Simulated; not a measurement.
# TiS2LiSe, r2SCAN: a self-consistent calculation at fixed positions

Program: an electronic-structure code (development build), plane waves with its own PAW datasets. The cell is a crystal's, with a point defect. It was generated, and needn't be a real material.

## Input

Lengths are in Å, energies in eV and positions fractional. Keys for the starting density, mixing and convergence are left out.

```yaml
crystal:
  lattice:
    - [1.941216, 3.389663, -0.00115]
    - [-1.957288, 3.398942, -0.023679]
    - [0.040302, -0.025645, 6.946464]
  atoms:
    - { symbol: Ti, position: [0.043568, 0.021773, 0.979146] }
    - { symbol: S, position: [0.349547, 0.316367, 0.221215] }
    - { symbol: S, position: [0.691421, 0.663139, 0.764013] }
    - { symbol: Li, position: [0.990999, 0.967913, 0.517439] }
    - { symbol: Se, position: [0.790457, 0.568988, 0.375503] }
kpoints:
  mp_grid: { grid: [5, 5, 3], shift: [0.0, 0.5, 0.5] }
magnetization:
  spin_polarized: false
scf:
  occupations: { method: fermi_dirac }
  lower_state_search: "off"
hamiltonian:
  pseudopotentials: { kind: paw }
  xc: r2scan
basis:
  ecutwfc: 500
```

## Result

- Free energy: -10000.6855 eV per cell, -2000.1371 eV per atom (its zero depends on the PAW datasets)
- Energy extrapolated to zero smearing: -10000.6126 eV per cell
- Valence electrons: 43
- k-points at the start of the run: 38
- Spin: not polarised

Electrons near each atom are the smooth valence density's integral over a sphere (radii in Å: Ti 1.40, S 1.32, Li 1.40, Se 1.40). The spheres may overlap, only waves up to 11 Å⁻¹ are summed, and the values aren't ionic charges.

| Atom | Electrons |
|---|---|
| Ti 1 | 10.46 |
| S 2 | 5.48 |
| S 3 | 5.28 |
| Li 4 | 3.03 |
| Se 5 | 15.31 |

Long-wave Fourier components of the smooth valence density, as its integral over the cell times exp(-iG·r), in electrons:

| h k l | d, Å | Re | Im |
|---|---|---|---|
| 0 0 1 | 6.946 | -1.13 | -8.59 |
| 0 0 2 | 3.473 | 3.51 | 13.0 |
| 1 1 0 | 3.394 | -1.90 | -11.5 |
| 0 1 0 | 3.387 | -3.81 | 4.04 |
| 1 0 0 | 3.374 | 9.51 | 9.70 |
| 0 1 -1 | 3.061 | 13.4 | -12.6 |
| 1 1 -1 | 3.058 | 10.7 | -2.83 |
| 1 0 1 | 3.042 | 5.77 | -10.2 |
| 1 1 1 | 3.041 | 8.09 | 8.47 |
| 0 1 1 | 3.028 | 10.7 | 2.99 |
| 1 0 -1 | 3.027 | -0.49 | -9.62 |
| 0 1 -2 | 2.442 | 13.1 | 6.68 |
| 1 1 -2 | 2.436 | -0.14 | 2.68 |
| 1 0 2 | 2.428 | -0.68 | 2.10 |

This state isn't known to be the ground state.
